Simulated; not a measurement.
# Zn2Si2Ba, a composed functional: a self-consistent calculation at fixed positions

Program: an electronic-structure code (development build), plane waves with its own PAW datasets. The cell is a known structure type with other elements put in, at an estimated volume. It was generated, and needn't be a real material.

## Input

Lengths are in Å, energies in eV and positions fractional. Keys for the starting density, mixing and convergence are left out.

```yaml
crystal:
  lattice:
    - [0.0, 4.240522, 0.0]
    - [4.240522, 0.0, 0.0]
    - [2.120261, 2.120261, -6.146332]
  atoms:
    - { symbol: Zn, position: [0.75, 0.25, 0.5] }
    - { symbol: Zn, position: [0.25, 0.75, 0.5] }
    - { symbol: Si, position: [0.375, 0.375, 0.25] }
    - { symbol: Si, position: [0.625, 0.625, 0.75] }
    - { symbol: Ba, position: [0.0, 0.0, 0.0] }
kpoints:
  mp_grid: { grid: [5, 5, 3], shift: [0.0, 0.0, 0.0] }
magnetization:
  spin_polarized: false
scf:
  occupations: { method: fermi_dirac }
  lower_state_search: "off"
hamiltonian:
  pseudopotentials: { kind: paw }
  xc: { exchange: r2scan, correlation: pbe }
basis:
  ecutwfc: 500
```

## Result

- Free energy: -13893.3130 eV per cell, -2778.6626 eV per atom (its zero depends on the PAW datasets)
- Energy extrapolated to zero smearing: -13893.2806 eV per cell
- Valence electrons: 42
- k-points at the start of the run: 24
- Spin: not polarised

Electrons near each atom are the smooth valence density's integral over a sphere (radii in Å: Zn 1.40, Si 1.40, Ba 1.40). The spheres may overlap, only waves up to 11 Å⁻¹ are summed, and the values aren't ionic charges.

| Atom | Electrons |
|---|---|
| Zn 1 | 11.22 |
| Zn 2 | 11.22 |
| Si 3 | 3.22 |
| Si 4 | 3.22 |
| Ba 5 | 7.44 |

Long-wave Fourier components of the smooth valence density, as its integral over the cell times exp(-iG·r), in electrons:

| h k l | d, Å | Re | Im |
|---|---|---|---|
| 0 0 1 | 6.146 | -14.3 | 0.00 |
| 0 1 0 | 4.009 | 2.36 | 0.00 |
| 0 1 1 | 4.009 | 2.36 | 0.00 |
| 1 0 0 | 4.009 | 2.36 | 0.00 |
| 1 0 1 | 4.009 | 2.36 | 0.00 |
| 0 0 2 | 3.073 | 18.2 | 0.00 |
| 1 1 1 | 2.998 | -11.4 | 0.00 |
| 1 -1 0 | 2.998 | -11.4 | 0.00 |
| 0 1 2 | 2.947 | 4.73 | 0.00 |
| 0 1 -1 | 2.947 | 4.72 | 0.00 |
| 1 0 2 | 2.947 | 4.73 | 0.00 |
| 1 0 -1 | 2.947 | 4.72 | 0.00 |
| 1 1 0 | 2.695 | 18.6 | 0.00 |
| 1 1 2 | 2.695 | 18.6 | 0.00 |

This state isn't known to be the ground state.
